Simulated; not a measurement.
# Si4Re4La2, a composed functional: a self-consistent calculation at fixed positions

Program: an electronic-structure code (development build), plane waves with its own PAW datasets. The cell is strained, with displaced atoms. It was generated, and needn't be a real material.

## Input

Lengths are in Å, energies in eV and positions fractional. Keys for the starting density, mixing and convergence are left out.

```yaml
crystal:
  lattice:
    - [-0.009405, 4.049836, 0.007701]
    - [4.14013, -0.009611, -0.011031]
    - [2.092756, 2.00057, -10.270955]
  atoms:
    - { symbol: Si, position: [0.583717, 0.368891, 0.273047] }
    - { symbol: Si, position: [0.390748, 0.65589, 0.718173] }
    - { symbol: Re, position: [0.939151, 0.702518, 0.583658] }
    - { symbol: Re, position: [0.041145, 0.294484, 0.426538] }
    - { symbol: Re, position: [0.492378, 0.171204, 0.580057] }
    - { symbol: Re, position: [0.545338, 0.796554, 0.43988] }
    - { symbol: La, position: [0.189745, 0.909935, 0.14603] }
    - { symbol: La, position: [0.840251, 0.096301, 0.847931] }
    - { symbol: Si, position: [0.692467, 0.459658, 0.087469] }
    - { symbol: Si, position: [0.323511, 0.488032, 0.925196] }
kpoints:
  mp_grid: { grid: [5, 5, 2], shift: [0.0, 0.0, 0.0] }
magnetization:
  spin_polarized: false
scf:
  occupations: { method: fermi_dirac }
  lower_state_search: "off"
hamiltonian:
  pseudopotentials: { kind: paw }
  xc: { exchange: rpbe, correlation: pbe }
basis:
  ecutwfc: 420
```

## Result

- Free energy: -58599.2012 eV per cell, -5859.9201 eV per atom (its zero depends on the PAW datasets)
- Energy extrapolated to zero smearing: -58599.1299 eV per cell
- Valence electrons: 98
- k-points at the start of the run: 26
- Spin: not polarised

Electrons near each atom are the smooth valence density's integral over a sphere (radii in Å: Si 1.40, Re 1.40, La 1.40). The spheres may overlap, only waves up to 11 Å⁻¹ are summed, and the values aren't ionic charges.

| Atom | Electrons |
|---|---|
| Si 1 | 4.12 |
| Si 2 | 4.25 |
| Re 3 | 14.21 |
| Re 4 | 13.98 |
| Re 5 | 14.28 |
| Re 6 | 14.18 |
| La 7 | 8.39 |
| La 8 | 8.39 |
| Si 9 | 3.98 |
| Si 10 | 3.75 |

Long-wave Fourier components of the smooth valence density, as its integral over the cell times exp(-iG·r), in electrons:

| h k l | d, Å | Re | Im |
|---|---|---|---|
| 0 0 1 | 10.269 | -33.7 | 2.35 |
| 0 0 2 | 5.135 | 21.7 | -3.47 |
| 0 1 1 | 4.063 | 1.78 | -0.20 |
| 0 1 0 | 4.054 | 5.79 | 0.07 |
| 1 0 0 | 3.976 | -0.11 | 3.01 |
| 1 0 1 | 3.970 | -3.05 | -3.62 |
| 0 1 2 | 3.551 | 7.19 | -0.64 |
| 0 1 -1 | 3.534 | 0.18 | -2.72 |
| 1 0 -1 | 3.491 | 8.62 | -3.30 |
| 1 0 2 | 3.480 | -5.23 | 4.05 |
| 0 0 3 | 3.423 | -14.1 | 0.62 |
| 0 1 3 | 2.924 | -6.05 | 0.05 |
| 0 1 -2 | 2.908 | -6.36 | 2.33 |
| 1 -1 0 | 2.902 | -3.08 | 0.69 |

This state isn't known to be the ground state.
